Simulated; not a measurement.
# Si10Li10Ga10, PBE: a self-consistent calculation at fixed positions

Program: an electronic-structure code (development build), plane waves with its own PAW datasets. The cell is a slab in vacuum. It was generated, and needn't be a real material.

## Input

Lengths are in Å, energies in eV and positions fractional. Keys for the starting density, mixing and convergence are left out.

```yaml
crystal:
  lattice:
    - [4.253897, 0.0, 0.0]
    - [-2.126709, 3.685266, 0.0]
    - [0.0, 0.0, 49.97212105]
  atoms:
    - { symbol: Si, position: [0.733832, 0.239438, 0.20483528] }
    - { symbol: Si, position: [0.103892, 0.961638, 0.27705609] }
    - { symbol: Si, position: [0.396402, 0.614793, 0.34168478] }
    - { symbol: Si, position: [0.78775, 0.275138, 0.41267816] }
    - { symbol: Si, position: [0.010566, 0.873904, 0.48419307] }
    - { symbol: Si, position: [0.399265, 0.582146, 0.54954204] }
    - { symbol: Si, position: [0.785788, 0.287783, 0.61477052] }
    - { symbol: Si, position: [0.077896, 0.889979, 0.68994796] }
    - { symbol: Si, position: [0.427851, 0.57709, 0.75964915] }
    - { symbol: Si, position: [0.781736, 0.237039, 0.82990516] }
    - { symbol: Li, position: [0.094926, 0.898437, 0.17009484] }
    - { symbol: Li, position: [0.426671, 0.543, 0.24024025] }
    - { symbol: Li, position: [0.740444, 0.256179, 0.30832824] }
    - { symbol: Li, position: [0.09236, 0.933262, 0.37922989] }
    - { symbol: Li, position: [0.410199, 0.566248, 0.44939598] }
    - { symbol: Li, position: [0.714812, 0.251338, 0.51543195] }
    - { symbol: Li, position: [0.058834, 0.905621, 0.58523116] }
    - { symbol: Li, position: [0.475767, 0.628387, 0.65870098] }
    - { symbol: Li, position: [0.738228, 0.221233, 0.72552827] }
    - { symbol: Li, position: [0.045784, 0.888846, 0.79630763] }
    - { symbol: Ga, position: [0.470005, 0.641194, 0.18593909] }
    - { symbol: Ga, position: [0.806636, 0.252073, 0.25483278] }
    - { symbol: Ga, position: [0.062098, 0.918576, 0.32752388] }
    - { symbol: Ga, position: [0.364293, 0.557833, 0.39777539] }
    - { symbol: Ga, position: [0.784264, 0.306421, 0.46610797] }
    - { symbol: Ga, position: [0.045369, 0.945043, 0.53281476] }
    - { symbol: Ga, position: [0.402296, 0.567111, 0.60340349] }
    - { symbol: Ga, position: [0.762321, 0.209474, 0.67346167] }
    - { symbol: Ga, position: [0.093654, 0.921646, 0.74272224] }
    - { symbol: Ga, position: [0.449807, 0.604633, 0.81212579] }
kpoints:
  mp_grid: { grid: [5, 5, 1], shift: [0.0, 0.0, 0.0] }
magnetization:
  spin_polarized: false
scf:
  occupations: { method: fermi_dirac }
  lower_state_search: "off"
hamiltonian:
  pseudopotentials: { kind: paw }
  xc: pbe
efield:
  axis: 3
  dipole_correction: true
basis:
  ecutwfc: 420
```

## Result

- Free energy: -46234.8843 eV per cell, -1541.1628 eV per atom (its zero depends on the PAW datasets)
- Energy extrapolated to zero smearing: -46234.7421 eV per cell
- Valence electrons: 200
- k-points at the start of the run: 13
- Spin: not polarised

Electrons near each atom are the smooth valence density's integral over a sphere (radii in Å: Si 1.40, Li 1.40, Ga 1.40). The spheres may overlap, only waves up to 11 Å⁻¹ are summed, and the values aren't ionic charges.

| Atom | Electrons |
|---|---|
| Si 1 | 3.18 |
| Si 2 | 3.15 |
| Si 3 | 3.18 |
| Si 4 | 3.24 |
| Si 5 | 3.30 |
| Si 6 | 3.17 |
| Si 7 | 3.20 |
| Si 8 | 3.21 |
| Si 9 | 3.18 |
| Si 10 | 3.00 |
| Li 11 | 2.62 |
| Li 12 | 2.81 |
| Li 13 | 2.79 |
| Li 14 | 2.77 |
| Li 15 | 2.81 |
| Li 16 | 2.86 |
| Li 17 | 2.82 |
| Li 18 | 2.80 |
| Li 19 | 2.80 |
| Li 20 | 2.82 |
| Ga 21 | 12.09 |
| Ga 22 | 12.14 |
| Ga 23 | 12.24 |
| Ga 24 | 12.21 |
| Ga 25 | 12.20 |
| Ga 26 | 12.25 |
| Ga 27 | 12.22 |
| Ga 28 | 12.14 |
| Ga 29 | 12.15 |
| Ga 30 | 12.10 |

Long-wave Fourier components of the smooth valence density, as its integral over the cell times exp(-iG·r), in electrons:

| h k l | d, Å | Re | Im |
|---|---|---|---|
| 0 0 1 | 49.972 | -75.6 | 0.29 |
| 0 0 2 | 24.986 | -42.4 | 0.26 |
| 0 0 3 | 16.657 | -10.1 | -0.44 |
| 0 0 4 | 12.493 | 16.7 | 0.32 |
| 0 0 5 | 9.994 | 19.2 | 0.35 |
| 0 0 6 | 8.329 | 9.89 | -0.82 |
| 0 0 7 | 7.139 | -6.97 | -0.15 |
| 0 0 8 | 6.247 | -15.2 | 0.99 |
| 0 0 9 | 5.553 | -12.1 | -0.91 |
| 0 0 10 | 4.997 | 5.01 | -1.16 |
| 0 0 11 | 4.543 | 11.7 | 3.27 |
| 0 0 12 | 4.164 | 26.4 | 0.17 |
| 0 0 13 | 3.844 | 1.25 | -0.63 |
| 0 1 0 | 3.685 | -5.67 | 5.54 |

This state isn't known to be the ground state.
